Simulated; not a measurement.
# Na16F15, PBE: a self-consistent calculation at fixed positions

Program: an electronic-structure code (development build), plane waves with its own PAW datasets. The cell is a crystal's, with a point defect. It was generated, and needn't be a real material.

## Input

Lengths are in Å, energies in eV and positions fractional. Keys for the starting density, mixing and convergence are left out.

```yaml
crystal:
  lattice:
    - [-4.61150733, 4.61150733, 4.61150733]
    - [4.61150733, -4.61150733, 4.61150733]
    - [4.61150733, 4.61150733, -4.61150733]
  atoms:
    - { symbol: Na, position: [0.0, 0.0, 0.0], spin: 0.1667 }
    - { symbol: Na, position: [0.0, 0.25, 0.75], spin: 0.1667 }
    - { symbol: Na, position: [0.0, 0.5, 0.5] }
    - { symbol: Na, position: [0.0, 0.75, 0.25] }
    - { symbol: Na, position: [0.25, 0.0, 0.75], spin: 0.1667 }
    - { symbol: Na, position: [0.25, 0.25, 0.5] }
    - { symbol: Na, position: [0.25, 0.5, 0.25], spin: 0.1667 }
    - { symbol: Na, position: [0.25, 0.75, 0.0] }
    - { symbol: Na, position: [0.5, 0.0, 0.5] }
    - { symbol: Na, position: [0.5, 0.25, 0.25], spin: 0.1667 }
    - { symbol: Na, position: [0.5, 0.5, 0.0], spin: 0.1667 }
    - { symbol: Na, position: [0.5, 0.75, 0.75] }
    - { symbol: Na, position: [0.75, 0.0, 0.25] }
    - { symbol: Na, position: [0.75, 0.25, 0.0] }
    - { symbol: Na, position: [0.75, 0.5, 0.75] }
    - { symbol: Na, position: [0.75, 0.75, 0.5] }
    - { symbol: F, position: [0.5, 0.5, 0.5] }
    - { symbol: F, position: [0.5, 0.75, 0.25] }
    - { symbol: F, position: [0.5, 0.0, 0.0] }
    - { symbol: F, position: [0.5, 0.25, 0.75] }
    - { symbol: F, position: [0.75, 0.5, 0.25] }
    - { symbol: F, position: [0.75, 0.75, 0.0] }
    - { symbol: F, position: [0.75, 0.0, 0.75] }
    - { symbol: F, position: [0.75, 0.25, 0.5] }
    - { symbol: F, position: [0.0, 0.5, 0.0] }
    - { symbol: F, position: [0.0, 0.75, 0.75] }
    - { symbol: F, position: [0.0, 0.0, 0.5] }
    - { symbol: F, position: [0.0, 0.25, 0.25] }
    - { symbol: F, position: [0.25, 0.5, 0.75] }
    - { symbol: F, position: [0.25, 0.75, 0.5] }
    - { symbol: F, position: [0.25, 0.0, 0.25] }
kpoints:
  mp_grid: { grid: [3, 3, 3], shift: [0.5, 0.5, 0.5] }
magnetization:
  spin_polarized: true
scf:
  occupations: { method: fermi_dirac }
hamiltonian:
  pseudopotentials: { kind: paw }
  xc: pbe
basis:
  ecutwfc: 420
```

## Result

- Free energy: -35946.6065 eV per cell, -1159.5680 eV per atom (its zero depends on the PAW datasets)
- Energy extrapolated to zero smearing: -35946.6016 eV per cell
- Valence electrons: 249
- k-points at the start of the run: 4
- Spin: collinear

Electrons near each atom are the smooth valence density's integral over a sphere (radii in Å: Na 1.40, F 0.96). The spheres may overlap, only waves up to 11 Å⁻¹ are summed, and the values aren't ionic charges. The spin moments are the program's own, from other spheres that don't overlap.

| Atom | Electrons | Spin moment, μB |
|---|---|---|
| Na 1 | 8.45 | -0.01 |
| Na 2 | 8.45 | -0.01 |
| Na 3 | 8.47 | 0.00 |
| Na 4 | 8.47 | 0.00 |
| Na 5 | 8.45 | -0.01 |
| Na 6 | 8.48 | 0.00 |
| Na 7 | 8.45 | -0.01 |
| Na 8 | 8.48 | 0.00 |
| Na 9 | 8.47 | 0.00 |
| Na 10 | 8.45 | -0.01 |
| Na 11 | 8.45 | -0.01 |
| Na 12 | 8.47 | 0.00 |
| Na 13 | 8.47 | 0.00 |
| Na 14 | 8.48 | 0.00 |
| Na 15 | 8.47 | 0.00 |
| Na 16 | 8.48 | 0.00 |
| F 17 | 6.73 | -0.01 |
| F 18 | 6.73 | -0.01 |
| F 19 | 6.73 | -0.01 |
| F 20 | 6.73 | -0.01 |
| F 21 | 6.73 | -0.01 |
| F 22 | 6.73 | 0.00 |
| F 23 | 6.73 | -0.01 |
| F 24 | 6.73 | 0.00 |
| F 25 | 6.73 | -0.01 |
| F 26 | 6.73 | -0.01 |
| F 27 | 6.73 | -0.01 |
| F 28 | 6.73 | -0.01 |
| F 29 | 6.73 | -0.01 |
| F 30 | 6.73 | 0.00 |
| F 31 | 6.73 | -0.01 |

Long-wave Fourier components of the smooth valence density, as its integral over the cell times exp(-iG·r), in electrons:

| h k l | d, Å | Re | Im |
|---|---|---|---|
| 0 0 1 | 6.522 | -6.69 | 0.00 |
| 0 1 0 | 6.522 | 0.00 | 6.69 |
| 0 1 -1 | 6.522 | 0.00 | 6.69 |
| 1 0 0 | 6.522 | 0.00 | 6.69 |
| 1 0 -1 | 6.522 | 0.00 | 6.69 |
| 1 -1 0 | 6.522 | -6.69 | 0.00 |
| 1 1 -1 | 4.612 | 6.37 | 0.00 |
| 1 -1 1 | 4.612 | -6.37 | 0.00 |
| 1 -1 -1 | 4.612 | -6.37 | 0.00 |
| 0 1 1 | 3.765 | 0.00 | 6.03 |
| 0 1 -2 | 3.765 | 0.00 | 6.03 |
| 0 2 -1 | 3.765 | 6.03 | 0.00 |
| 1 0 1 | 3.765 | 0.00 | 6.03 |
| 1 0 -2 | 3.765 | 0.00 | 6.03 |

This state isn't known to be the ground state.
